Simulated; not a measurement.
# ReF6K2, PBE: a self-consistent calculation at fixed positions

Program: an electronic-structure code (development build), plane waves with its own PAW datasets. The cell is strained, with displaced atoms. It was generated, and needn't be a real material.

## Input

Lengths are in Å, energies in eV and positions fractional. Keys for the starting density, mixing and convergence are left out.

```yaml
crystal:
  lattice:
    - [2.989097, 5.158072, 0.024987]
    - [-3.02591, 5.179325, -0.005932]
    - [0.024093, 0.008572, 4.69573]
  atoms:
    - { symbol: Re, position: [0.010347, 0.034433, 0.028556] }
    - { symbol: F, position: [0.292, 0.864144, 0.23679] }
    - { symbol: F, position: [0.878739, 0.310857, 0.225859] }
    - { symbol: F, position: [0.830336, 0.846855, 0.246816] }
    - { symbol: F, position: [0.15835, 0.145918, 0.800703] }
    - { symbol: F, position: [0.145141, 0.655679, 0.805527] }
    - { symbol: F, position: [0.681341, 0.173, 0.746782] }
    - { symbol: K, position: [0.343428, 0.342885, 0.340057] }
    - { symbol: K, position: [0.668168, 0.685066, 0.740532] }
kpoints:
  mp_grid: { grid: [4, 4, 4], shift: [0.5, 0.0, 0.0] }
magnetization:
  spin_polarized: false
scf:
  occupations: { method: fermi_dirac, width: 0.0635 }
  lower_state_search: "off"
hamiltonian:
  pseudopotentials: { kind: paw }
  xc: pbe
basis:
  ecutwfc: 420
```

## Result

- Free energy: -18795.2837 eV per cell, -2088.3649 eV per atom (its zero depends on the PAW datasets)
- Energy extrapolated to zero smearing: -18795.1623 eV per cell
- Valence electrons: 75
- k-points at the start of the run: 32
- Spin: not polarised

Electrons near each atom are the smooth valence density's integral over a sphere (radii in Å: Re 1.40, F 0.96, K 1.40). The spheres may overlap, only waves up to 11 Å⁻¹ are summed, and the values aren't ionic charges.

| Atom | Electrons |
|---|---|
| Re 1 | 15.24 |
| F 2 | 6.83 |
| F 3 | 6.89 |
| F 4 | 6.67 |
| F 5 | 6.89 |
| F 6 | 6.67 |
| F 7 | 6.67 |
| K 8 | 7.81 |
| K 9 | 7.80 |

Long-wave Fourier components of the smooth valence density, as the integral over the cell of the density times exp(-iG·r), in electrons:

| h k l | d, Å | Re | Im |
|---|---|---|---|
| 0 1 0 | 5.215 | 13.7 | -3.10 |
| 1 0 0 | 5.183 | 15.3 | -1.19 |
| 1 1 0 | 5.169 | 11.2 | -2.37 |
| 0 0 1 | 4.696 | 12.6 | -1.43 |
| 0 1 -1 | 3.502 | 11.4 | 3.57 |
| 1 0 1 | 3.498 | 11.9 | -4.71 |
| 1 1 1 | 3.482 | 9.40 | -8.45 |
| 0 1 1 | 3.477 | 9.99 | -3.05 |
| 1 1 -1 | 3.469 | 11.7 | -3.73 |
| 1 0 -1 | 3.461 | 15.5 | 1.99 |
| 1 -1 0 | 3.007 | 8.13 | 1.70 |
| 1 2 0 | 2.999 | 6.44 | -10.0 |
| 2 1 0 | 2.981 | 6.28 | -6.33 |
| 0 2 0 | 2.607 | -10.5 | -2.63 |

This state isn't known to be the ground state.
